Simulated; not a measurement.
# IrLiGa2, HSE06 with spin-orbit coupling: a self-consistent calculation at fixed positions

Program: an electronic-structure code (development build), plane waves with its own PAW datasets. The cell matches entry 1527263 of the Crystallography Open Database, at 1.048 times its volume per atom.

## Input

Lengths are in Å, energies in eV and positions fractional. Keys for the starting density, mixing and convergence are left out.

```yaml
crystal:
  lattice:
    - [0.0, 3.048766, 3.048766]
    - [3.048766, 0.0, 3.048766]
    - [3.048766, 3.048766, 0.0]
  atoms:
    - { symbol: Ir, position: [0.0, 0.0, 0.0] }
    - { symbol: Li, position: [0.5, 0.5, 0.5] }
    - { symbol: Ga, position: [0.25, 0.25, 0.25] }
    - { symbol: Ga, position: [0.75, 0.75, 0.75] }
kpoints:
  mp_grid: { grid: [3, 3, 3], shift: [0, 0, 0] }
magnetization:
  noncollinear: true
  spin_orbit: true
scf:
  occupations: { method: fermi_dirac }
hamiltonian:
  pseudopotentials: { kind: paw_fr }
  xc: hse06
basis:
  ecutwfc: 420
```

## Result

The hybrid ran on the mesh above. Its free energy and density were then corrected to a 5×5×5 mesh, by adding the change that a PBE run showed between the two meshes.

- Free energy: -19719.8016 eV per cell, -4929.9504 eV per atom (its zero depends on the PAW datasets)
- Valence electrons: 46
- k-points at the start of the run: 4
- Spin: spinor wavefunctions, with every site's spin moment under 0.01 μB

Electrons near each atom are the smooth valence density's integral over a sphere (radii in Å: Ir 1.40, Li 1.40, Ga 1.40). The spheres may overlap, only waves up to 11 Å⁻¹ are summed, and the values aren't ionic charges.

| Atom | Electrons |
|---|---|
| Ir 1 | 16.22 |
| Li 2 | 3.14 |
| Ga 3 | 12.11 |
| Ga 4 | 12.11 |

Long-wave Fourier components of the smooth valence density, as the integral over the cell of the density times exp(-iG·r), in electrons:

| h k l | d, Å | Re | Im |
|---|---|---|---|
| 0 0 1 | 3.520 | 9.46 | 0.00 |
| 0 1 0 | 3.520 | 9.46 | 0.00 |
| 1 0 0 | 3.520 | 9.46 | 0.00 |
| 1 1 1 | 3.520 | 9.46 | 0.00 |
| 0 1 1 | 3.049 | -6.23 | 0.00 |
| 1 0 1 | 3.049 | -6.23 | 0.00 |
| 1 1 0 | 3.049 | -6.23 | 0.00 |
| 0 1 -1 | 2.156 | 22.6 | 0.00 |
| 1 0 -1 | 2.156 | 22.6 | 0.00 |
| 1 1 2 | 2.156 | 22.6 | 0.00 |
| 1 2 1 | 2.156 | 22.6 | 0.00 |
| 1 -1 0 | 2.156 | 22.6 | 0.00 |
| 2 1 1 | 2.156 | 22.6 | 0.00 |
| 0 1 2 | 1.839 | 3.32 | 0.00 |

This state isn't known to be the ground state.
